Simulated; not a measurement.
# TlS2Ni, PBE with spin-orbit coupling: a self-consistent calculation at fixed positions

Program: an electronic-structure code (development build), plane waves with its own PAW datasets. The cell is a known structure type with other elements put in, at an estimated volume. It was generated, and needn't be a real material.

## Input

Lengths are in Å, energies in eV and positions fractional. Keys for the starting density, mixing and convergence are left out.

```yaml
crystal:
  lattice:
    - [3.496708, 0.0, 0.0]
    - [-1.748354, 3.02824, 0.0]
    - [-1.748354, 1.00941, 7.221394]
  atoms:
    - { symbol: Tl, position: [0.1667, 0.8333, 0.5001] }
    - { symbol: S, position: [0.39, 0.61, 0.17] }
    - { symbol: Ni, position: [0.0, 0.0, 0.0], spin: 2, spin_axis: [-0.23317, 0.13462, 0.96307] }
    - { symbol: S, position: [0.61, 0.39, 0.83] }
kpoints:
  mp_grid: { grid: [6, 6, 3], shift: [0.0, 0.0, 0.5] }
magnetization:
  noncollinear: true
  spin_orbit: true
scf:
  occupations: { method: fermi_dirac, width: 0.0501 }
hamiltonian:
  pseudopotentials: { kind: paw_fr }
  xc: pbe
basis:
  ecutwfc: 420
```

## Result

- Free energy: -19125.0311 eV per cell, -4781.2578 eV per atom (its zero depends on the PAW datasets)
- Energy extrapolated to zero smearing: -19125.0186 eV per cell
- Valence electrons: 43
- k-points at the start of the run: 108
- Spin: spinor wavefunctions
- Total spin moment of the cell: about (0.0, 0.0, 0.2) μB

Electrons near each atom are the smooth valence density's integral over a sphere (radii in Å: Tl 1.40, S 1.32, Ni 1.38). The spheres may overlap, only waves up to 11 Å⁻¹ are summed, and the values aren't ionic charges. The spin moments are the program's own, under a smooth weight round each atom that overlaps its neighbours', so an atom can show some of a neighbour's spin and they needn't add up to the total.

| Atom | Electrons | Spin moment (x, y, z), μB |
|---|---|---|
| Tl 1 | 11.22 | 0.00, 0.00, 0.00 |
| S 2 | 5.26 | 0.00, 0.00, 0.01 |
| Ni 3 | 17.77 | -0.01, 0.01, 0.11 |
| S 4 | 5.26 | 0.00, 0.00, 0.01 |

Long-wave Fourier components of the smooth valence density, as its integral over the cell times exp(-iG·r), in electrons:

| h k l | d, Å | Re | Im |
|---|---|---|---|
| 0 0 1 | 7.221 | 10.6 | 0.01 |
| 0 0 2 | 3.611 | 19.2 | -0.01 |
| 0 1 0 | 2.999 | 13.0 | 5.97 |
| 1 0 0 | 2.999 | 13.0 | -5.97 |
| 1 -1 -1 | 2.999 | 13.0 | 5.98 |
| 0 1 1 | 2.916 | 11.0 | -5.80 |
| 1 0 -1 | 2.916 | 11.0 | 5.80 |
| 1 -1 0 | 2.916 | 11.0 | -5.80 |
| 0 1 -1 | 2.643 | 5.98 | -5.16 |
| 1 0 1 | 2.643 | 5.98 | 5.16 |
| 1 -1 -2 | 2.643 | 5.98 | -5.16 |
| 0 1 2 | 2.482 | 18.2 | 4.74 |
| 1 0 -2 | 2.482 | 18.2 | -4.74 |
| 1 -1 1 | 2.482 | 18.2 | 4.74 |

This state isn't known to be the ground state.
